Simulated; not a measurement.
# Ce2Al2F8O4, PBE: a self-consistent calculation at fixed positions

Program: an electronic-structure code (development build), plane waves with its own PAW datasets. The cell is a slab in vacuum. It was generated, and needn't be a real material.

## Input

Lengths are in Å, energies in eV and positions fractional. Keys for the starting density, mixing and convergence are left out.

```yaml
crystal:
  lattice:
    - [6.798374, 0.0, 0.0]
    - [-1.291992, 6.881437, 0.0]
    - [0.0, 0.0, 15.508081]
  atoms:
    - { symbol: Ce, position: [0.154963, 0.12655, 0.238999] }
    - { symbol: Ce, position: [0.554498, 0.775378, 0.042357] }
    - { symbol: Al, position: [0.691595, 0.286604, 0.13858] }
    - { symbol: Al, position: [0.022641, 0.614232, 0.142083] }
    - { symbol: F, position: [0.477427, 0.222382, 0.212987] }
    - { symbol: F, position: [0.250314, 0.660961, 0.075393] }
    - { symbol: F, position: [0.850862, 0.140922, 0.215532] }
    - { symbol: F, position: [0.89663, 0.74505, 0.090142] }
    - { symbol: F, position: [0.616156, 0.087188, 0.072093] }
    - { symbol: F, position: [0.119156, 0.776571, 0.224638] }
    - { symbol: F, position: [0.171873, 0.475458, 0.211507] }
    - { symbol: F, position: [0.555909, 0.450929, 0.073167] }
    - { symbol: O, position: [0.180105, 0.128453, 0.09109] }
    - { symbol: O, position: [0.55884, 0.776271, 0.213878] }
    - { symbol: O, position: [0.788438, 0.482184, 0.214768] }
    - { symbol: O, position: [0.913753, 0.363716, 0.075004] }
kpoints:
  mp_grid: { grid: [3, 3, 1], shift: [0.0, 0.5, 0.0] }
magnetization:
  spin_polarized: false
scf:
  occupations: { method: fermi_dirac }
  lower_state_search: "off"
hamiltonian:
  pseudopotentials: { kind: paw }
  xc: pbe
basis:
  ecutwfc: 420
```

## Result

- Free energy: -22969.7460 eV per cell, -1435.6091 eV per atom (its zero depends on the PAW datasets)
- Energy extrapolated to zero smearing: -22969.4169 eV per cell
- Valence electrons: 110
- k-points at the start of the run: 5
- Spin: not polarised

Electrons near each atom are the smooth valence density's integral over a sphere (radii in Å: Ce 1.40, Al 1.40, F 0.96, O 0.95). The spheres may overlap, only waves up to 11 Å⁻¹ are summed, and the values aren't ionic charges.

| Atom | Electrons |
|---|---|
| Ce 1 | 9.31 |
| Ce 2 | 9.27 |
| Al 3 | 4.31 |
| Al 4 | 4.89 |
| F 5 | 6.76 |
| F 6 | 6.77 |
| F 7 | 6.73 |
| F 8 | 6.83 |
| F 9 | 6.79 |
| F 10 | 6.76 |
| F 11 | 6.72 |
| F 12 | 6.72 |
| O 13 | 5.34 |
| O 14 | 5.23 |
| O 15 | 5.53 |
| O 16 | 5.56 |

Long-wave Fourier components of the smooth valence density, as its integral over the cell times exp(-iG·r), in electrons:

| h k l | d, Å | Re | Im |
|---|---|---|---|
| 0 0 1 | 15.508 | 58.8 | -76.7 |
| 0 0 2 | 7.754 | -16.5 | -59.9 |
| 0 1 0 | 6.881 | -3.41 | -1.04 |
| 1 0 0 | 6.682 | 0.72 | 0.56 |
| 0 1 1 | 6.290 | -10.3 | 6.29 |
| 0 1 -1 | 6.290 | 1.27 | 3.79 |
| 1 0 1 | 6.136 | -9.17 | -1.08 |
| 1 0 -1 | 6.136 | -2.80 | 11.8 |
| 1 -1 0 | 5.308 | -4.41 | 0.86 |
| 0 0 3 | 5.169 | -18.2 | -6.47 |
| 0 1 2 | 5.147 | -2.51 | 16.9 |
| 0 1 -2 | 5.147 | -3.60 | 6.40 |
| 1 0 2 | 5.062 | -9.73 | 9.13 |
| 1 0 -2 | 5.062 | -16.8 | 8.47 |

This state isn't known to be the ground state.
